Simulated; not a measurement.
# Cd4As4, ωPBEh: a self-consistent calculation at fixed positions

Program: an electronic-structure code (development build), plane waves with its own PAW datasets. The cell is a known structure type with other elements put in, then strained and with its atoms displaced. It was generated, and needn't be a real material.

## Input

Lengths are in Å, energies in eV and positions fractional. Keys for the starting density, mixing and convergence are left out.

```yaml
crystal:
  lattice:
    - [6.141916, -0.051905, -0.005803]
    - [-0.057618, 6.476022, 0.159562]
    - [-0.00383, 0.094861, 3.7977]
  atoms:
    - { symbol: Cd, position: [0.002767, 0.206581, 0.244265] }
    - { symbol: Cd, position: [0.001981, 0.81306, 0.752843] }
    - { symbol: Cd, position: [0.502695, 0.295414, 0.257513] }
    - { symbol: Cd, position: [0.498661, 0.694938, 0.759419] }
    - { symbol: As, position: [0.190953, 0.581452, 0.246967] }
    - { symbol: As, position: [0.804296, 0.419429, 0.757548] }
    - { symbol: As, position: [0.703489, 0.910442, 0.246219] }
    - { symbol: As, position: [0.314221, 0.086852, 0.754495] }
kpoints:
  mp_grid: { grid: [2, 2, 3], shift: [0, 0, 0] }
magnetization:
  spin_polarized: false
scf:
  occupations: { method: fermi_dirac }
hamiltonian:
  pseudopotentials: { kind: paw }
  xc: wpbeh
basis:
  ecutwfc: 420
```

## Result

The hybrid ran on the mesh above. Its free energy and density were then corrected to a 3×3×5 mesh, by adding the change that a PBE run showed between the two meshes.

- Free energy: -52446.4066 eV per cell, -6555.8008 eV per atom (its zero depends on the PAW datasets)
- Valence electrons: 140
- k-points at the start of the run: 8
- Spin: not polarised

Electrons near each atom are the smooth valence density's integral over a sphere (radii in Å: Cd 1.40, As 1.40). The spheres may overlap, only waves up to 11 Å⁻¹ are summed, and the values aren't ionic charges.

| Atom | Electrons |
|---|---|
| Cd 1 | 18.95 |
| Cd 2 | 18.95 |
| Cd 3 | 18.97 |
| Cd 4 | 18.93 |
| As 5 | 14.10 |
| As 6 | 14.12 |
| As 7 | 14.12 |
| As 8 | 14.15 |

Long-wave Fourier components of the smooth valence density, as its integral over the cell times exp(-iG·r), in electrons:

| h k l | d, Å | Re | Im |
|---|---|---|---|
| 0 1 0 | 6.469 | 0.02 | -0.81 |
| 1 0 0 | 6.141 | 0.21 | 0.27 |
| 1 -1 0 | 4.493 | 6.97 | -0.49 |
| 1 1 0 | 4.416 | 5.70 | 0.41 |
| 0 0 1 | 3.794 | 2.37 | 0.00 |
| 0 1 1 | 3.346 | -32.6 | 1.96 |
| 0 2 0 | 3.235 | -24.2 | 1.44 |
| 1 0 -1 | 3.230 | 0.32 | 1.61 |
| 1 0 1 | 3.226 | 1.00 | -1.17 |
| 0 1 -1 | 3.204 | 31.8 | 0.08 |
| 2 0 0 | 3.071 | 23.6 | 0.24 |
| 1 -1 -1 | 2.951 | -32.1 | 0.30 |
| 1 1 1 | 2.926 | 31.8 | 0.36 |
| 1 -2 0 | 2.882 | 33.5 | -4.20 |

This state isn't known to be the ground state.
